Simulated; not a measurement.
# CaTl3, r2SCAN: a self-consistent calculation at fixed positions

Program: an electronic-structure code (development build), plane waves with its own PAW datasets. The cell is strained, with displaced atoms. It was generated, and needn't be a real material.

## Input

Lengths are in Å, energies in eV and positions fractional. Keys for the starting density, mixing and convergence are left out.

```yaml
crystal:
  lattice:
    - [4.76448, 0.085478, -0.188684]
    - [0.085478, 4.681325, 0.061444]
    - [-0.188684, 0.061444, 4.63818]
  atoms:
    - { symbol: Ca, position: [0.030101, 0.049447, 0.007875] }
    - { symbol: Tl, position: [0.049575, 0.503571, 0.457568] }
    - { symbol: Tl, position: [0.480193, 0.006617, 0.440159] }
    - { symbol: Tl, position: [0.479394, 0.549354, 0.914719] }
kpoints:
  mp_grid: { grid: [4, 4, 4], shift: [0.0, 0.0, 0.0] }
magnetization:
  spin_polarized: false
scf:
  occupations: { method: fermi_dirac }
  lower_state_search: "off"
hamiltonian:
  pseudopotentials: { kind: paw }
  xc: r2scan
basis:
  ecutwfc: 500
```

## Result

- Free energy: -36197.8133 eV per cell, -9049.4533 eV per atom (its zero depends on the PAW datasets)
- Energy extrapolated to zero smearing: -36197.7800 eV per cell
- Valence electrons: 49
- k-points at the start of the run: 36
- Spin: not polarised

Electrons near each atom are the smooth valence density's integral over a sphere (radii in Å: Ca 1.40, Tl 1.40). The spheres may overlap, only waves up to 11 Å⁻¹ are summed, and the values aren't ionic charges.

| Atom | Electrons |
|---|---|
| Ca 1 | 8.50 |
| Tl 2 | 11.41 |
| Tl 3 | 11.40 |
| Tl 4 | 11.38 |

Long-wave Fourier components of the smooth valence density, as the integral over the cell of the density times exp(-iG·r), in electrons:

| h k l | d, Å | Re | Im |
|---|---|---|---|
| 1 0 0 | 4.750 | -2.79 | -6.92 |
| 0 1 0 | 4.678 | -2.23 | 0.50 |
| 0 0 1 | 4.626 | -2.65 | -1.59 |
| 1 0 -1 | 3.457 | -0.13 | 4.63 |
| 1 1 0 | 3.398 | -2.17 | -2.46 |
| 0 1 1 | 3.337 | -1.70 | -4.54 |
| 1 -1 0 | 3.272 | -2.00 | 4.80 |
| 0 1 -1 | 3.243 | 1.04 | 5.02 |
| 1 0 1 | 3.188 | -1.12 | -2.11 |
| 1 1 -1 | 2.788 | 20.8 | -11.9 |
| 1 -1 -1 | 2.772 | 22.9 | -4.38 |
| 1 1 1 | 2.691 | 21.5 | 1.79 |
| 1 -1 1 | 2.581 | 18.7 | 7.96 |
| 2 0 0 | 2.375 | 18.1 | -2.06 |

This state isn't known to be the ground state.
